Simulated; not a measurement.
# Se8Sr4Ge2, r2SCAN: a self-consistent calculation at fixed positions

Program: an electronic-structure code (development build), plane waves with its own PAW datasets. The cell is a slab in vacuum. It was generated, and needn't be a real material.

## Input

Lengths are in Å, energies in eV and positions fractional. Keys for the starting density, mixing and convergence are left out.

```yaml
crystal:
  lattice:
    - [12.155184, 0.0, 0.0]
    - [-0.709423, -6.56186, 0.0]
    - [0.0, 0.0, 20.45798066]
  atoms:
    - { symbol: Se, position: [0.610617, 0.0919, 0.41548578] }
    - { symbol: Se, position: [0.69362, 0.296108, 0.58451422] }
    - { symbol: Se, position: [0.180898, 0.930677, 0.57430465] }
    - { symbol: Se, position: [0.135153, 0.522414, 0.43989342] }
    - { symbol: Sr, position: [0.443806, 0.150321, 0.52784914] }
    - { symbol: Sr, position: [0.956347, 0.511498, 0.57520899] }
    - { symbol: Se, position: [0.418295, 0.639564, 0.51532218] }
    - { symbol: Se, position: [0.810963, 0.642245, 0.4462045] }
    - { symbol: Ge, position: [0.305221, 0.685711, 0.4349106] }
    - { symbol: Ge, position: [0.796054, 0.269841, 0.41833714] }
    - { symbol: Se, position: [0.285607, 0.047288, 0.42144285] }
    - { symbol: Se, position: [0.885288, 0.134608, 0.50951756] }
    - { symbol: Sr, position: [0.03781, 0.960319, 0.41589184] }
    - { symbol: Sr, position: [0.691164, 0.79731, 0.53954612] }
kpoints:
  mp_grid: { grid: [2, 3, 1], shift: [0.5, 0.5, 0.0] }
magnetization:
  spin_polarized: false
scf:
  occupations: { method: fermi_dirac }
  lower_state_search: "off"
hamiltonian:
  pseudopotentials: { kind: paw }
  xc: r2scan
efield:
  axis: 3
  dipole_correction: true
basis:
  ecutwfc: 500
```

## Result

- Free energy: -66662.2561 eV per cell, -4761.5897 eV per atom (its zero depends on the PAW datasets)
- Energy extrapolated to zero smearing: -66662.0549 eV per cell
- Valence electrons: 196
- k-points at the start of the run: 3
- Spin: not polarised

Electrons near each atom are the smooth valence density's integral over a sphere (radii in Å: Se 1.40, Sr 1.40, Ge 1.40). The spheres may overlap, only waves up to 11 Å⁻¹ are summed, and the values aren't ionic charges.

| Atom | Electrons |
|---|---|
| Se 1 | 14.96 |
| Se 2 | 14.92 |
| Se 3 | 14.77 |
| Se 4 | 15.08 |
| Sr 5 | 7.96 |
| Sr 6 | 7.93 |
| Se 7 | 15.15 |
| Se 8 | 15.10 |
| Ge 9 | 13.14 |
| Ge 10 | 12.83 |
| Se 11 | 15.00 |
| Se 12 | 15.15 |
| Sr 13 | 7.96 |
| Sr 14 | 8.02 |

Long-wave Fourier components of the smooth valence density, as its integral over the cell times exp(-iG·r), in electrons:

| h k l | d, Å | Re | Im |
|---|---|---|---|
| 0 0 1 | 20.458 | -178 | -17.8 |
| 1 0 0 | 12.085 | 4.84 | 6.72 |
| 1 0 1 | 10.405 | -8.78 | -6.88 |
| 1 0 -1 | 10.405 | 0.84 | -4.60 |
| 0 0 2 | 10.229 | 129 | 30.4 |
| 1 0 2 | 7.808 | 9.94 | 6.02 |
| 1 0 -2 | 7.808 | -6.73 | 0.67 |
| 0 0 3 | 6.819 | -65.0 | -34.5 |
| 0 1 0 | 6.562 | 12.5 | -3.89 |
| 0 1 1 | 6.248 | -9.03 | -2.47 |
| 0 1 -1 | 6.248 | -10.9 | 5.53 |
| 1 -1 0 | 6.045 | -44.1 | -9.09 |
| 2 0 0 | 6.042 | -40.6 | 8.51 |
| 1 0 3 | 5.939 | -8.20 | -5.68 |

This state isn't known to be the ground state.
